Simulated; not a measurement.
# SBi2Te2, a composed functional: a self-consistent calculation at fixed positions

Program: an electronic-structure code (development build), plane waves with its own PAW datasets. The cell is strained, with displaced atoms. It was generated, and needn't be a real material.

## Input

Lengths are in Å, energies in eV and positions fractional. Keys for the starting density, mixing and convergence are left out.

```yaml
crystal:
  lattice:
    - [0.906212, -4.232189, -7.4e-05]
    - [0.906141, -2.019167, -3.719416]
    - [9.429968, 4.231976, 0.000145]
  atoms:
    - { symbol: S, position: [0.004069, 0.988306, 0.004467] }
    - { symbol: Bi, position: [0.729384, 0.631421, 0.17673] }
    - { symbol: Bi, position: [0.220218, 0.364269, 0.823661] }
    - { symbol: Te, position: [0.58663, 0.182161, 0.359146] }
    - { symbol: Te, position: [0.394604, 0.777399, 0.636108] }
kpoints:
  mp_grid: { grid: [3, 3, 1], shift: [0, 0, 0] }
magnetization:
  spin_polarized: false
scf:
  occupations: { method: fermi_dirac, width: 0.0658 }
hamiltonian:
  pseudopotentials: { kind: paw }
  xc: { preset: r2scan0, exx: 0.236 }
basis:
  ecutwfc: 500
```

## Result

The hybrid ran on the mesh above. Its free energy and density were then corrected to a 5×5×2 mesh, by adding the change that an r2SCAN run showed between the two meshes.

- Free energy: -39713.7765 eV per cell, -7942.7553 eV per atom (its zero depends on the PAW datasets)
- Valence electrons: 68
- k-points at the start of the run: 5
- Spin: not polarised

Electrons near each atom are the smooth valence density's integral over a sphere (radii in Å: S 1.32, Bi 1.40, Te 1.40). The spheres may overlap, only waves up to 11 Å⁻¹ are summed, and the values aren't ionic charges.

| Atom | Electrons |
|---|---|
| S 1 | 5.21 |
| Bi 2 | 12.60 |
| Bi 3 | 12.57 |
| Te 4 | 14.05 |
| Te 5 | 14.01 |

Long-wave Fourier components of the smooth valence density, as its integral over the cell times exp(-iG·r), in electrons:

| h k l | d, Å | Re | Im |
|---|---|---|---|
| 0 0 1 | 10.030 | -1.50 | -0.47 |
| 0 0 2 | 5.015 | -13.6 | -0.35 |
| 1 1 0 | 3.720 | -4.25 | -1.08 |
| 1 0 -1 | 3.719 | -10.8 | -2.54 |
| 0 1 0 | 3.719 | -2.71 | 0.89 |
| 1 1 -1 | 3.637 | -11.9 | -2.40 |
| 1 0 0 | 3.637 | -13.8 | -1.06 |
| 0 1 1 | 3.637 | -9.53 | -2.58 |
| 1 1 1 | 3.355 | -1.79 | -0.47 |
| 0 1 -1 | 3.355 | -2.60 | 1.33 |
| 1 0 -2 | 3.355 | 3.46 | -1.76 |
| 0 0 3 | 3.343 | 3.75 | 0.57 |
| 1 1 -2 | 3.182 | 36.2 | 5.82 |
| 1 0 1 | 3.182 | 36.7 | 3.58 |

This state isn't known to be the ground state.
